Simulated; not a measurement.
# Pt2CdSr2, LDA: a self-consistent calculation at fixed positions

Program: an electronic-structure code (development build), plane waves with its own PAW datasets. The cell is strained, with displaced atoms. It was generated, and needn't be a real material.

## Input

Lengths are in Å, energies in eV and positions fractional. Keys for the starting density, mixing and convergence are left out.

```yaml
crystal:
  lattice:
    - [-2.279771, 2.85395, 4.459661]
    - [4.592015, -0.005876, 0.019911]
    - [2.272123, 2.860307, -4.467564]
  atoms:
    - { symbol: Pt, position: [0.733855, 0.481536, 0.728477] }
    - { symbol: Pt, position: [0.262603, 0.448366, 0.242694] }
    - { symbol: Cd, position: [0.009976, 0.988713, 0.01149] }
    - { symbol: Sr, position: [0.725078, 0.208893, 0.311468] }
    - { symbol: Sr, position: [0.300772, 0.768185, 0.740173] }
kpoints:
  mp_grid: { grid: [4, 5, 4], shift: [0.0, 0.0, 0.5] }
magnetization:
  spin_polarized: false
scf:
  occupations: { method: fermi_dirac }
  lower_state_search: "off"
hamiltonian:
  pseudopotentials: { kind: paw }
  xc: lda
basis:
  ecutwfc: 420
```

## Result

- Free energy: -39499.7644 eV per cell, -7899.9529 eV per atom (its zero depends on the PAW datasets)
- Energy extrapolated to zero smearing: -39499.7249 eV per cell
- Valence electrons: 76
- k-points at the start of the run: 40
- Spin: not polarised

Electrons near each atom are the smooth valence density's integral over a sphere (radii in Å: Pt 1.40, Cd 1.40, Sr 1.40). The spheres may overlap, only waves up to 11 Å⁻¹ are summed, and the values aren't ionic charges.

| Atom | Electrons |
|---|---|
| Pt 1 | 16.98 |
| Pt 2 | 17.08 |
| Cd 3 | 19.01 |
| Sr 4 | 8.14 |
| Sr 5 | 8.17 |

Long-wave Fourier components of the smooth valence density, as its integral over the cell times exp(-iG·r), in electrons:

| h k l | d, Å | Re | Im |
|---|---|---|---|
| 0 0 1 | 4.822 | 12.4 | -0.83 |
| 1 0 0 | 4.810 | 10.8 | -0.81 |
| 1 0 -1 | 4.473 | 33.1 | -3.11 |
| 0 1 0 | 4.100 | -8.36 | -4.65 |
| 1 -1 -1 | 4.071 | -6.51 | 7.05 |
| 1 -1 0 | 3.584 | 8.50 | -1.30 |
| 0 1 1 | 3.575 | 2.29 | 0.52 |
| 1 0 1 | 2.857 | 0.95 | -5.96 |
| 0 1 -1 | 2.809 | 23.3 | 4.04 |
| 1 1 0 | 2.800 | 20.2 | -0.02 |
| 1 -1 -2 | 2.786 | 18.1 | 2.19 |
| 2 -1 -1 | 2.785 | 24.6 | -3.50 |
| 1 0 -2 | 2.647 | 17.1 | 2.17 |
| 2 0 -1 | 2.641 | 14.7 | -0.49 |

This state isn't known to be the ground state.
